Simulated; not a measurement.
# Sb2In2Ti2O, PBE: a self-consistent calculation at fixed positions

Program: an electronic-structure code (development build), plane waves with its own PAW datasets. The cell is a known structure type with other elements put in, then strained and with its atoms displaced. It was generated, and needn't be a real material.

## Input

Lengths are in Å, energies in eV and positions fractional. Keys for the starting density, mixing and convergence are left out.

```yaml
crystal:
  lattice:
    - [-0.019445, 4.225723, -0.032903]
    - [4.319292, -0.019445, 0.036289]
    - [2.077574, 2.168737, -8.577051]
  atoms:
    - { symbol: Sb, position: [0.138066, 0.105512, 0.745382] }
    - { symbol: Sb, position: [0.904573, 0.849082, 0.255313] }
    - { symbol: In, position: [0.361515, 0.313029, 0.375955] }
    - { symbol: In, position: [0.703377, 0.655743, 0.614036] }
    - { symbol: Ti, position: [0.464098, 0.983972, 0.007827] }
    - { symbol: Ti, position: [0.046478, 0.557286, 0.992784] }
    - { symbol: O, position: [0.498543, 0.5493, 0.982451] }
kpoints:
  mp_grid: { grid: [5, 4, 2], shift: [0.5, 0.0, 0.0] }
magnetization:
  spin_polarized: false
scf:
  occupations: { method: fermi_dirac }
  lower_state_search: "off"
hamiltonian:
  pseudopotentials: { kind: paw }
  xc: pbe
basis:
  ecutwfc: 420
```

## Result

- Free energy: -29733.4159 eV per cell, -4247.6308 eV per atom (its zero depends on the PAW datasets)
- Energy extrapolated to zero smearing: -29733.3289 eV per cell
- Valence electrons: 86
- k-points at the start of the run: 22
- Spin: not polarised

Electrons near each atom are the smooth valence density's integral over a sphere (radii in Å: Sb 1.40, In 1.40, Ti 1.40, O 0.95). The spheres may overlap, only waves up to 11 Å⁻¹ are summed, and the values aren't ionic charges.

| Atom | Electrons |
|---|---|
| Sb 1 | 13.14 |
| Sb 2 | 13.18 |
| In 3 | 11.37 |
| In 4 | 11.37 |
| Ti 5 | 11.01 |
| Ti 6 | 11.11 |
| O 7 | 5.71 |

Long-wave Fourier components of the smooth valence density, as its integral over the cell times exp(-iG·r), in electrons:

| h k l | d, Å | Re | Im |
|---|---|---|---|
| 0 0 1 | 8.577 | 9.56 | 0.06 |
| 0 0 2 | 4.288 | 2.07 | 1.25 |
| 0 1 0 | 4.205 | 2.02 | 7.06 |
| 0 1 1 | 4.171 | 6.14 | 5.92 |
| 1 0 1 | 4.117 | 4.36 | -5.58 |
| 1 0 0 | 4.088 | 2.25 | -5.07 |
| 0 1 -1 | 3.474 | -2.35 | 5.40 |
| 1 0 2 | 3.423 | -5.97 | -3.67 |
| 0 1 2 | 3.419 | -4.76 | 2.92 |
| 1 0 -1 | 3.373 | -2.84 | -6.29 |
| 1 -1 0 | 3.034 | 21.4 | -9.44 |
| 1 1 1 | 3.007 | 24.0 | 0.32 |
| 1 -1 1 | 2.881 | -22.1 | 3.78 |
| 0 0 3 | 2.859 | 28.6 | 2.16 |

This state isn't known to be the ground state.
